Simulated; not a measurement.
# Ni4Si2O8, PBE +U: a self-consistent calculation at fixed positions

Program: an electronic-structure code (development build), plane waves with its own PAW datasets. The cell is strained, with displaced atoms. It was generated, and needn't be a real material.

## Input

Lengths are in Å, energies in eV and positions fractional. Keys for the starting density, mixing and convergence are left out.

```yaml
crystal:
  lattice:
    - [0.008291, 4.149451, 4.170439]
    - [4.124363, 0.016971, 4.161759]
    - [4.077941, 4.094348, 0.063393]
  atoms:
    - { symbol: Ni, position: [0.621576, 0.627836, 0.630188] }
    - { symbol: Ni, position: [0.126889, 0.623369, 0.628573] }
    - { symbol: Ni, position: [0.624428, 0.627159, 0.126173] }
    - { symbol: Ni, position: [0.624911, 0.123415, 0.628897] }
    - { symbol: Si, position: [0.007549, 0.999465, 0.991443] }
    - { symbol: Si, position: [0.247702, 0.252689, 0.247314] }
    - { symbol: O, position: [0.372379, 0.36313, 0.369452] }
    - { symbol: O, position: [0.356021, 0.879197, 0.882421] }
    - { symbol: O, position: [0.370676, 0.364556, 0.892985] }
    - { symbol: O, position: [0.874459, 0.356089, 0.884715] }
    - { symbol: O, position: [0.891917, 0.373308, 0.372419] }
    - { symbol: O, position: [0.890818, 0.874757, 0.881305] }
    - { symbol: O, position: [0.368428, 0.895152, 0.362942] }
    - { symbol: O, position: [0.888747, 0.877136, 0.351422] }
kpoints:
  mp_grid: { grid: [4, 4, 4], shift: [0.0, 0.0, 0.5] }
magnetization:
  spin_polarized: true
scf:
  occupations: { method: fermi_dirac, width: 0.0284 }
hamiltonian:
  pseudopotentials: { kind: paw }
  xc: pbe
  hubbard:
    projectors: all-electron-ortho-atomic
    sites: [{ species: Ni, l: d, u: 3.89, j: 0.92 }]
basis:
  ecutwfc: 420
```

## Result

- Free energy: -29170.1535 eV per cell, -2083.5824 eV per atom (its zero depends on the PAW datasets)
- Energy extrapolated to zero smearing: -29170.1535 eV per cell
- Valence electrons: 128
- k-points at the start of the run: 32
- Spin: collinear
- Total spin moment of the cell: about 8.0 μB

Electrons near each atom are the smooth valence density's integral over a sphere (radii in Å: Ni 1.38, Si 1.40, O 0.95). The spheres may overlap, only waves up to 11 Å⁻¹ are summed, and the values aren't ionic charges. The spin moments are the program's own, from other spheres that don't overlap.

| Atom | Electrons | Spin moment, μB |
|---|---|---|
| Ni 1 | 17.47 | 1.67 |
| Ni 2 | 17.46 | 1.67 |
| Ni 3 | 17.46 | 1.66 |
| Ni 4 | 17.42 | 1.67 |
| Si 5 | 6.28 | 0.01 |
| Si 6 | 6.13 | 0.01 |
| O 7 | 5.78 | 0.12 |
| O 8 | 5.82 | 0.11 |
| O 9 | 5.82 | 0.11 |
| O 10 | 5.79 | 0.11 |
| O 11 | 5.79 | 0.12 |
| O 12 | 5.80 | 0.11 |
| O 13 | 5.79 | 0.12 |
| O 14 | 5.79 | 0.12 |

Long-wave Fourier components of the smooth valence density, as its integral over the cell times exp(-iG·r), in electrons:

| h k l | d, Å | Re | Im |
|---|---|---|---|
| 1 1 1 | 4.785 | -18.3 | -17.7 |
| 1 0 0 | 4.772 | -18.5 | 17.6 |
| 0 1 0 | 4.759 | -18.0 | 18.7 |
| 0 0 1 | 4.688 | -17.1 | 18.8 |
| 1 1 0 | 4.134 | 0.02 | -0.04 |
| 1 0 1 | 4.113 | -0.02 | -0.08 |
| 0 1 1 | 4.097 | -0.05 | 0.10 |
| 2 1 1 | 2.942 | 1.87 | 1.00 |
| 1 2 1 | 2.929 | 1.80 | -0.24 |
| 1 -1 0 | 2.916 | 1.65 | -0.41 |
| 1 0 -1 | 2.890 | 1.70 | 0.69 |
| 0 1 -1 | 2.890 | 1.78 | 0.64 |
| 1 1 2 | 2.889 | 1.73 | -0.10 |
| 2 2 1 | 2.509 | 18.4 | -18.8 |

This state isn't known to be the ground state.
